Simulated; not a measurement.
# Li2Yb2F8, a composed functional +U: a self-consistent calculation at fixed positions

Program: an electronic-structure code (development build), plane waves with its own PAW datasets. The cell is strained, with displaced atoms. It was generated, and needn't be a real material.

## Input

Lengths are in Å, energies in eV and positions fractional. Keys for the starting density, mixing and convergence are left out.

```yaml
crystal:
  lattice:
    - [-0.03633, 5.194526, -0.0534]
    - [5.166117, -0.03633, -0.019383]
    - [2.584882, 2.634167, -5.377774]
  atoms:
    - { symbol: Li, position: [0.375211, 0.123732, 0.746238] }
    - { symbol: Li, position: [0.628102, 0.875332, 0.249198] }
    - { symbol: Yb, position: [0.878992, 0.624278, 0.743369] }
    - { symbol: Yb, position: [0.132916, 0.38227, 0.247723] }
    - { symbol: F, position: [0.869333, 0.689577, 0.083824] }
    - { symbol: F, position: [0.18187, 0.041534, 0.585455] }
    - { symbol: F, position: [0.538236, 0.243804, 0.090306] }
    - { symbol: F, position: [0.744417, 0.3718, 0.585888] }
    - { symbol: F, position: [0.125275, 0.332588, 0.912128] }
    - { symbol: F, position: [0.831099, 0.960501, 0.410028] }
    - { symbol: F, position: [0.459458, 0.755101, 0.916135] }
    - { symbol: F, position: [0.254584, 0.62352, 0.419899] }
kpoints:
  mp_grid: { grid: [4, 4, 4], shift: [0.5, 0.5, 0.0] }
magnetization:
  spin_polarized: false
scf:
  occupations: { method: fermi_dirac, width: 0.056 }
hamiltonian:
  pseudopotentials: { kind: paw }
  xc: { exchange: { b88: 0.22, slater: 0.78 }, correlation: pbesol }
  hubbard:
    projectors: all-electron-ortho-atomic
    sites: [{ species: Yb, l: f, u_eff: 3.94 }]
basis:
  ecutwfc: 420
```

## Result

- Free energy: -33889.4037 eV per cell, -2824.1170 eV per atom (its zero depends on the PAW datasets)
- Energy extrapolated to zero smearing: -33889.3283 eV per cell
- Valence electrons: 110
- k-points at the start of the run: 32
- Spin: not polarised

Electrons near each atom are the smooth valence density's integral over a sphere (radii in Å: Li 1.40, Yb 1.40, F 0.96). The spheres may overlap, only waves up to 11 Å⁻¹ are summed, and the values aren't ionic charges.

| Atom | Electrons |
|---|---|
| Li 1 | 3.62 |
| Li 2 | 3.72 |
| Yb 3 | 22.06 |
| Yb 4 | 22.06 |
| F 5 | 6.68 |
| F 6 | 6.69 |
| F 7 | 6.70 |
| F 8 | 6.70 |
| F 9 | 6.68 |
| F 10 | 6.69 |
| F 11 | 6.70 |
| F 12 | 6.71 |

Eigenvalues of the Hubbard occupation matrices (for one spin):

- Yb 3 4f: 0.58 1.00 1.00 1.00 1.00 1.00 1.00
- Yb 4 4f: 0.59 1.00 1.00 1.00 1.00 1.00 1.00

Long-wave Fourier components of the smooth valence density, as its integral over the cell times exp(-iG·r), in electrons:

| h k l | d, Å | Re | Im |
|---|---|---|---|
| 0 0 1 | 5.340 | -0.68 | -0.06 |
| 1 0 1 | 4.709 | -27.0 | 0.84 |
| 0 1 1 | 4.664 | -25.3 | -0.20 |
| 0 1 0 | 4.636 | -27.1 | 0.78 |
| 1 0 0 | 4.633 | 26.2 | -1.16 |
| 1 -1 0 | 3.689 | 0.06 | 0.17 |
| 1 1 1 | 3.637 | 2.74 | 0.07 |
| 1 -1 1 | 3.048 | 35.1 | 0.02 |
| 1 1 2 | 3.034 | 34.2 | -0.04 |
| 1 -1 -1 | 3.022 | -32.9 | 2.81 |
| 1 1 0 | 2.978 | -33.8 | 2.52 |
| 1 0 2 | 2.965 | -8.58 | -0.06 |
| 0 1 2 | 2.942 | 9.96 | 1.11 |
| 0 1 -1 | 2.921 | 9.11 | 0.14 |

This state isn't known to be the ground state.
